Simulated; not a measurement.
# Fe5Ce, PBE +U: a self-consistent calculation at fixed positions

Program: an electronic-structure code (development build), plane waves with its own PAW datasets. The cell is a known structure type with other elements put in, at an estimated volume. It was generated, and needn't be a real material.

## Input

Lengths are in Å, energies in eV and positions fractional. Keys for the starting density, mixing and convergence are left out.

```yaml
crystal:
  lattice:
    - [2.518975, 4.362988, 0.0]
    - [-2.518975, 4.362988, 0.0]
    - [0.0, 0.0, 4.032999]
  atoms:
    - { symbol: Fe, position: [0.5, 0.5, 0.5], spin: 4.0 }
    - { symbol: Fe, position: [0.5, 0.0, 0.5], spin: 4.0 }
    - { symbol: Fe, position: [0.0, 0.5, 0.5], spin: 4.0 }
    - { symbol: Fe, position: [0.3333, 0.3334, 0.0], spin: 4.0 }
    - { symbol: Fe, position: [0.6666, 0.6667, 0.0], spin: 4.0 }
    - { symbol: Ce, position: [0.0, 0.0, 0.0], spin: -1.0 }
kpoints:
  mp_grid: { grid: [4, 4, 5], shift: [0.0, 0.0, 0.5] }
magnetization:
  spin_polarized: true
scf:
  occupations: { method: fermi_dirac }
hamiltonian:
  pseudopotentials: { kind: paw }
  xc: pbe
  hubbard:
    sites:
      - { species: Ce, l: f, u_eff: 3.09 }
      - { species: Fe, l: d, u_eff: 6.45 }
    projectors: all-electron-ortho-atomic
basis:
  ecutwfc: 420
```

## Result

- Free energy: -28959.9598 eV per cell, -4826.6600 eV per atom (its zero depends on the PAW datasets)
- Energy extrapolated to zero smearing: -28959.9059 eV per cell
- Valence electrons: 92
- k-points at the start of the run: 42 (the crystal's symmetry wasn't imposed)
- Spin: collinear
- Total spin moment of the cell: about 1.7 μB

Electrons near each atom are the smooth valence density's integral over a sphere (radii in Å: Fe 1.40, Ce 1.40). The spheres may overlap, only waves up to 11 Å⁻¹ are summed, and the values aren't ionic charges. The spin moments are the program's own, from other spheres that don't overlap.

| Atom | Electrons | Spin moment, μB |
|---|---|---|
| Fe 1 | 15.90 | -2.67 |
| Fe 2 | 15.89 | 2.68 |
| Fe 3 | 15.87 | -2.73 |
| Fe 4 | 15.91 | 2.71 |
| Fe 5 | 15.91 | 2.71 |
| Ce 6 | 9.51 | -0.99 |

Long-wave Fourier components of the smooth valence density, as its integral over the cell times exp(-iG·r), in electrons:

| h k l | d, Å | Re | Im |
|---|---|---|---|
| 0 1 0 | 4.363 | -19.6 | 0.00 |
| 1 0 0 | 4.363 | -19.6 | 0.00 |
| 1 1 0 | 4.363 | -19.6 | 0.00 |
| 0 0 1 | 4.033 | -6.26 | 0.00 |
| 0 1 1 | 2.962 | 4.51 | 0.00 |
| 0 1 -1 | 2.962 | 4.51 | 0.00 |
| 1 0 1 | 2.962 | 4.50 | 0.00 |
| 1 0 -1 | 2.962 | 4.49 | 0.00 |
| 1 1 1 | 2.962 | 4.47 | 0.00 |
| 1 1 -1 | 2.962 | 4.48 | 0.00 |
| 1 -1 0 | 2.519 | 13.4 | 0.01 |
| 1 2 0 | 2.519 | 13.4 | -0.01 |
| 2 1 0 | 2.519 | 13.5 | 0.01 |
| 0 2 0 | 2.182 | 20.4 | 0.01 |

A later search on this cell and these settings reached a state 9.2 meV per atom lower, so the state above isn't the ground state. An open f shell has many self-consistent states, and a run often ends in a higher one.
